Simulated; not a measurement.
# YPt2Ge2, a composed functional: a self-consistent calculation at fixed positions

Program: an electronic-structure code (development build), plane waves with its own PAW datasets. The cell is a known structure type with other elements put in, then strained and with its atoms displaced. It was generated, and needn't be a real material.

## Input

Lengths are in Å, energies in eV and positions fractional. Keys for the starting density, mixing and convergence are left out.

```yaml
crystal:
  lattice:
    - [0.005767, 4.270339, -0.022672]
    - [4.334137, 0.005767, -0.020076]
    - [2.193323, 2.164446, -5.095841]
  atoms:
    - { symbol: "Y", position: [0.967132, 0.95624, 0.022132] }
    - { symbol: Pt, position: [0.750682, 0.226287, 0.491124] }
    - { symbol: Pt, position: [0.271275, 0.738233, 0.498533] }
    - { symbol: Ge, position: [0.381291, 0.369929, 0.241461] }
    - { symbol: Ge, position: [0.621422, 0.612175, 0.769768] }
kpoints:
  mp_grid: { grid: [5, 5, 4], shift: [0.0, 0.0, 0.0] }
magnetization:
  spin_polarized: false
scf:
  occupations: { method: fermi_dirac }
  lower_state_search: "off"
hamiltonian:
  pseudopotentials: { kind: paw }
  xc: { exchange: r2scan, correlation: pbe }
basis:
  ecutwfc: 500
```

## Result

- Free energy: -37537.7492 eV per cell, -7507.5498 eV per atom (its zero depends on the PAW datasets)
- Energy extrapolated to zero smearing: -37537.7090 eV per cell
- Valence electrons: 75
- k-points at the start of the run: 51
- Spin: not polarised

Electrons near each atom are the smooth valence density's integral over a sphere (radii in Å: Y 1.40, Pt 1.40, Ge 1.40). The spheres may overlap, only waves up to 11 Å⁻¹ are summed, and the values aren't ionic charges.

| Atom | Electrons |
|---|---|
| Y 1 | 8.73 |
| Pt 2 | 17.16 |
| Pt 3 | 17.17 |
| Ge 4 | 13.41 |
| Ge 5 | 13.30 |

Long-wave Fourier components of the smooth valence density, as the integral over the cell of the density times exp(-iG·r), in electrons:

| h k l | d, Å | Re | Im |
|---|---|---|---|
| 0 0 1 | 5.074 | -19.8 | -2.18 |
| 0 1 1 | 3.999 | -11.6 | 0.34 |
| 0 1 0 | 3.973 | -8.51 | 1.08 |
| 1 0 1 | 3.951 | -7.41 | 1.10 |
| 1 0 0 | 3.921 | -11.2 | 1.67 |
| 1 1 1 | 3.046 | 2.50 | 0.37 |
| 1 -1 0 | 3.038 | 2.91 | 2.38 |
| 0 1 2 | 2.679 | 16.7 | 0.12 |
| 1 0 2 | 2.665 | 12.9 | -1.17 |
| 0 1 -1 | 2.655 | 14.9 | 2.80 |
| 1 0 -1 | 2.638 | 15.9 | 1.72 |
| 1 1 2 | 2.628 | 25.2 | 2.86 |
| 1 -1 1 | 2.608 | 24.3 | -3.82 |
| 1 -1 -1 | 2.605 | 24.4 | -3.74 |

This state isn't known to be the ground state.
